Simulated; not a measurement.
# Sn2Gd2Au2, r2SCAN: a self-consistent calculation at fixed positions

Program: an electronic-structure code (development build), plane waves with its own PAW datasets. The cell is a known structure type with other elements put in, at an estimated volume. It was generated, and needn't be a real material.

## Input

Lengths are in Å, energies in eV and positions fractional. Keys for the starting density, mixing and convergence are left out.

```yaml
crystal:
  lattice:
    - [0.0, 3.40314517, 3.40314517]
    - [6.80629035, 0.0, 6.80629035]
    - [3.40314517, 3.40314517, 0.0]
  atoms:
    - { symbol: Sn, position: [0.0, 0.0, 0.0] }
    - { symbol: Sn, position: [0.0, 0.5, 0.0] }
    - { symbol: Gd, position: [0.5, 0.25, 0.5], spin: 7.0 }
    - { symbol: Gd, position: [0.5, 0.75, 0.5], spin: -7.0 }
    - { symbol: Au, position: [0.25, 0.125, 0.25] }
    - { symbol: Au, position: [0.25, 0.625, 0.25] }
kpoints:
  mp_grid: { grid: [5, 3, 5], shift: [0.0, 0.5, 0.0] }
magnetization:
  spin_polarized: true
scf:
  occupations: { method: fermi_dirac }
hamiltonian:
  pseudopotentials: { kind: paw }
  xc: r2scan
basis:
  ecutwfc: 500
```

## Result

- Free energy: -57102.1974 eV per cell, -9517.0329 eV per atom (its zero depends on the PAW datasets)
- Energy extrapolated to zero smearing: -57102.1891 eV per cell
- Valence electrons: 102
- k-points at the start of the run: 24
- Spin: collinear
- Total spin moment of the cell: about 0.0 μB

Electrons near each atom are the smooth valence density's integral over a sphere (radii in Å: Sn 1.40, Gd 1.40, Au 1.40). The spheres may overlap, only waves up to 11 Å⁻¹ are summed, and the values aren't ionic charges. The spin moments are the program's own, from other spheres that don't overlap.

| Atom | Electrons | Spin moment, μB |
|---|---|---|
| Sn 1 | 12.26 | -0.01 |
| Sn 2 | 12.26 | 0.01 |
| Gd 3 | 15.65 | 7.08 |
| Gd 4 | 15.65 | -7.08 |
| Au 5 | 18.00 | -0.01 |
| Au 6 | 18.00 | 0.01 |

Long-wave Fourier components of the smooth valence density, as the integral over the cell of the density times exp(-iG·r), in electrons:

| h k l | d, Å | Re | Im |
|---|---|---|---|
| 0 2 0 | 3.930 | -5.23 | -28.5 |
| 0 0 1 | 3.930 | -5.23 | -28.5 |
| 1 2 1 | 3.930 | -5.23 | 28.5 |
| 1 0 0 | 3.930 | -5.23 | -28.5 |
| 0 2 1 | 3.403 | 15.0 | 0.00 |
| 1 0 1 | 3.403 | 15.0 | 0.00 |
| 1 2 0 | 3.403 | 15.0 | 0.00 |
| 1 -2 0 | 2.406 | 48.1 | 0.00 |
| 0 2 -1 | 2.406 | 48.1 | 0.00 |
| 1 4 1 | 2.406 | 48.1 | 0.00 |
| 1 0 -1 | 2.406 | 48.1 | 0.00 |
| 1 2 2 | 2.406 | 48.1 | 0.00 |
| 2 2 1 | 2.406 | 48.1 | 0.00 |
| 0 4 1 | 2.052 | -2.81 | 14.4 |

This state isn't known to be the ground state.
